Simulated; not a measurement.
# CCo2B2Ce, revPBE: a self-consistent calculation at fixed positions

Program: an electronic-structure code (development build), plane waves with its own PAW datasets. The cell is a known structure type with other elements put in, then strained and with its atoms displaced. It was generated, and needn't be a real material.

## Input

Lengths are in Å, energies in eV and positions fractional. Keys for the starting density, mixing and convergence are left out.

```yaml
crystal:
  lattice:
    - [0.062496, 3.875958, 0.0667]
    - [3.788884, 0.062496, 0.070598]
    - [1.832221, 1.880919, -4.899593]
  atoms:
    - { symbol: C, position: [0.038409, 0.040555, 0.985914] }
    - { symbol: Co, position: [0.774245, 0.250857, 0.521593] }
    - { symbol: Co, position: [0.237838, 0.732921, 0.504717] }
    - { symbol: B, position: [0.115274, 0.163201, 0.70537] }
    - { symbol: B, position: [0.852568, 0.84041, 0.303935] }
    - { symbol: Ce, position: [0.484795, 0.507375, 0.99029] }
kpoints:
  mp_grid: { grid: [5, 5, 4], shift: [0.0, 0.5, 0.0] }
magnetization:
  spin_polarized: false
scf:
  occupations: { method: gaussian, width: 0.0185 }
  lower_state_search: "off"
hamiltonian:
  pseudopotentials: { kind: paw }
  xc: revpbe
basis:
  ecutwfc: 420
```

## Result

- Free energy: -17408.6339 eV per cell, -2901.4390 eV per atom (its zero depends on the PAW datasets)
- Energy extrapolated to zero smearing: -17408.6337 eV per cell
- Valence electrons: 56
- k-points at the start of the run: 51
- Spin: not polarised

Electrons near each atom are the smooth valence density's integral over a sphere (radii in Å: C 1.06, Co 1.39, B 1.15, Ce 1.40). The spheres may overlap, only waves up to 11 Å⁻¹ are summed, and the values aren't ionic charges.

| Atom | Electrons |
|---|---|
| C 1 | 4.18 |
| Co 2 | 17.06 |
| Co 3 | 16.96 |
| B 4 | 3.63 |
| B 5 | 3.07 |
| Ce 6 | 9.36 |

Long-wave Fourier components of the smooth valence density, as its integral over the cell times exp(-iG·r), in electrons:

| h k l | d, Å | Re | Im |
|---|---|---|---|
| 0 0 1 | 4.963 | -20.0 | 3.34 |
| 1 0 0 | 3.650 | 2.31 | -1.18 |
| 0 1 0 | 3.581 | -2.92 | -0.58 |
| 1 0 1 | 3.567 | -5.91 | -0.67 |
| 0 1 1 | 3.495 | 2.18 | -0.72 |
| 1 1 1 | 2.751 | -15.1 | 1.38 |
| 1 -1 0 | 2.665 | -15.5 | 2.93 |
| 1 0 -1 | 2.559 | -4.67 | -1.14 |
| 0 1 -1 | 2.538 | -3.23 | -0.39 |
| 0 0 2 | 2.482 | 25.4 | -2.87 |
| 1 0 2 | 2.474 | 1.95 | -1.87 |
| 1 1 0 | 2.460 | 26.2 | -0.59 |
| 0 1 2 | 2.447 | -6.36 | 0.20 |
| 1 1 2 | 2.356 | 24.3 | -3.26 |

This state isn't known to be the ground state.
